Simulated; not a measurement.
# Li4Ge4In4, PBE: a self-consistent calculation at fixed positions

Program: an electronic-structure code (development build), plane waves with its own PAW datasets. The cell is a slab in vacuum. It was generated, and needn't be a real material.

## Input

Lengths are in Å, energies in eV and positions fractional. Keys for the starting density, mixing and convergence are left out.

```yaml
crystal:
  lattice:
    - [4.522784, 0.0, 0.0]
    - [2.312179, 3.891624, 0.0]
    - [0.0, 0.0, 23.902197]
  atoms:
    - { symbol: Li, position: [0.733486, 0.747857, 0.111097] }
    - { symbol: Li, position: [0.134634, 0.078391, 0.269738] }
    - { symbol: Li, position: [0.443171, 0.454774, 0.41899] }
    - { symbol: Li, position: [0.855618, 0.752475, 0.575458] }
    - { symbol: Ge, position: [0.092659, 0.095629, 0.040146] }
    - { symbol: Ge, position: [0.422156, 0.427032, 0.192035] }
    - { symbol: Ge, position: [0.728447, 0.758457, 0.350015] }
    - { symbol: Ge, position: [0.134772, 0.113776, 0.49463] }
    - { symbol: In, position: [0.426482, 0.398252, 0.070209] }
    - { symbol: In, position: [0.797543, 0.693818, 0.230941] }
    - { symbol: In, position: [0.127574, 0.08073, 0.382574] }
    - { symbol: In, position: [0.510376, 0.408556, 0.532881] }
kpoints:
  mp_grid: { grid: [5, 5, 1], shift: [0.5, 0.5, 0.0] }
magnetization:
  spin_polarized: false
scf:
  occupations: { method: gaussian, width: 0.0207 }
  lower_state_search: "off"
hamiltonian:
  pseudopotentials: { kind: paw }
  xc: pbe
basis:
  ecutwfc: 420
```

## Result

- Free energy: -40389.3810 eV per cell, -3365.7818 eV per atom (its zero depends on the PAW datasets)
- Energy extrapolated to zero smearing: -40389.3795 eV per cell
- Valence electrons: 120
- k-points at the start of the run: 13
- Spin: not polarised

Electrons near each atom are the smooth valence density's integral over a sphere (radii in Å: Li 1.40, Ge 1.40, In 1.40). The spheres may overlap, only waves up to 11 Å⁻¹ are summed, and the values aren't ionic charges.

| Atom | Electrons |
|---|---|
| Li 1 | 2.64 |
| Li 2 | 2.70 |
| Li 3 | 2.75 |
| Li 4 | 2.48 |
| Ge 5 | 12.77 |
| Ge 6 | 12.81 |
| Ge 7 | 12.90 |
| Ge 8 | 12.87 |
| In 9 | 11.58 |
| In 10 | 11.59 |
| In 11 | 11.68 |
| In 12 | 11.57 |

Long-wave Fourier components of the smooth valence density, as the integral over the cell of the density times exp(-iG·r), in electrons:

| h k l | d, Å | Re | Im |
|---|---|---|---|
| 0 0 1 | 23.902 | -15.9 | -57.4 |
| 0 0 2 | 11.951 | 20.5 | -8.91 |
| 0 0 3 | 7.967 | -7.46 | -11.2 |
| 0 0 4 | 5.976 | 12.7 | -17.8 |
| 0 0 5 | 4.780 | 6.56 | -1.74 |
| 0 0 6 | 3.984 | 5.30 | -49.9 |
| 1 1 0 | 3.933 | 3.69 | -9.65 |
| 0 1 0 | 3.892 | -2.27 | -11.1 |
| 1 0 0 | 3.888 | -2.61 | -8.51 |
| 1 1 1 | 3.880 | 2.64 | 20.7 |
| 1 1 -1 | 3.880 | 5.28 | 3.59 |
| 0 1 1 | 3.841 | -1.29 | 2.35 |
| 0 1 -1 | 3.841 | -13.1 | -6.94 |
| 1 0 1 | 3.838 | -0.17 | -0.53 |

This state isn't known to be the ground state.
